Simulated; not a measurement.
# O3CoY, r2SCAN: a self-consistent calculation at fixed positions

Program: an electronic-structure code (development build), plane waves with its own PAW datasets. The cell is a known structure type with other elements put in, then strained and with its atoms displaced. It was generated, and needn't be a real material.

## Input

Lengths are in Å, energies in eV and positions fractional. Keys for the starting density, mixing and convergence are left out.

```yaml
crystal:
  lattice:
    - [3.774168, -0.02894, -0.003235]
    - [-0.02894, 3.81007, 0.013214]
    - [-0.003235, 0.013214, 3.672418]
  atoms:
    - { symbol: O, position: [0.538416, 0.489152, 0.994613] }
    - { symbol: O, position: [0.994735, 0.508243, 0.513739] }
    - { symbol: O, position: [0.517217, 0.013838, 0.553368] }
    - { symbol: Co, position: [0.533166, 0.482562, 0.537819] }
    - { symbol: "Y", position: [0.963549, 0.020557, 0.004319] }
kpoints:
  mp_grid: { grid: [5, 5, 5], shift: [0.0, 0.5, 0.5] }
magnetization:
  spin_polarized: false
scf:
  occupations: { method: fermi_dirac, width: 0.0318 }
  lower_state_search: "off"
hamiltonian:
  pseudopotentials: { kind: paw }
  xc: r2scan
basis:
  ecutwfc: 500
```

## Result

- Free energy: -10700.5110 eV per cell, -2140.1022 eV per atom (its zero depends on the PAW datasets)
- Energy extrapolated to zero smearing: -10700.5110 eV per cell
- Valence electrons: 46
- k-points at the start of the run: 63
- Spin: not polarised

Electrons near each atom are the smooth valence density's integral over a sphere (radii in Å: O 0.95, Co 1.39, Y 1.40). The spheres may overlap, only waves up to 11 Å⁻¹ are summed, and the values aren't ionic charges.

| Atom | Electrons |
|---|---|
| O 1 | 5.86 |
| O 2 | 5.79 |
| O 3 | 5.78 |
| Co 4 | 18.70 |
| Y 5 | 8.69 |

Long-wave Fourier components of the smooth valence density, as its integral over the cell times exp(-iG·r), in electrons:

| h k l | d, Å | Re | Im |
|---|---|---|---|
| 0 1 0 | 3.810 | -12.3 | -2.89 |
| 1 0 0 | 3.774 | -12.0 | 6.28 |
| 0 0 1 | 3.672 | -11.6 | 5.29 |
| 1 -1 0 | 2.702 | 11.0 | -3.63 |
| 1 1 0 | 2.661 | 11.9 | -0.52 |
| 0 1 1 | 2.653 | 12.1 | -1.46 |
| 0 1 -1 | 2.635 | 11.3 | 2.47 |
| 1 0 -1 | 2.634 | 11.8 | 3.05 |
| 1 0 1 | 2.630 | 10.3 | -4.80 |
| 1 -1 -1 | 2.183 | 2.69 | 2.59 |
| 1 -1 1 | 2.170 | 4.29 | 4.40 |
| 1 1 1 | 2.159 | 3.25 | 1.09 |
| 1 1 -1 | 2.151 | 3.12 | -1.01 |
| 0 2 0 | 1.905 | 19.8 | 0.95 |

This state isn't known to be the ground state.
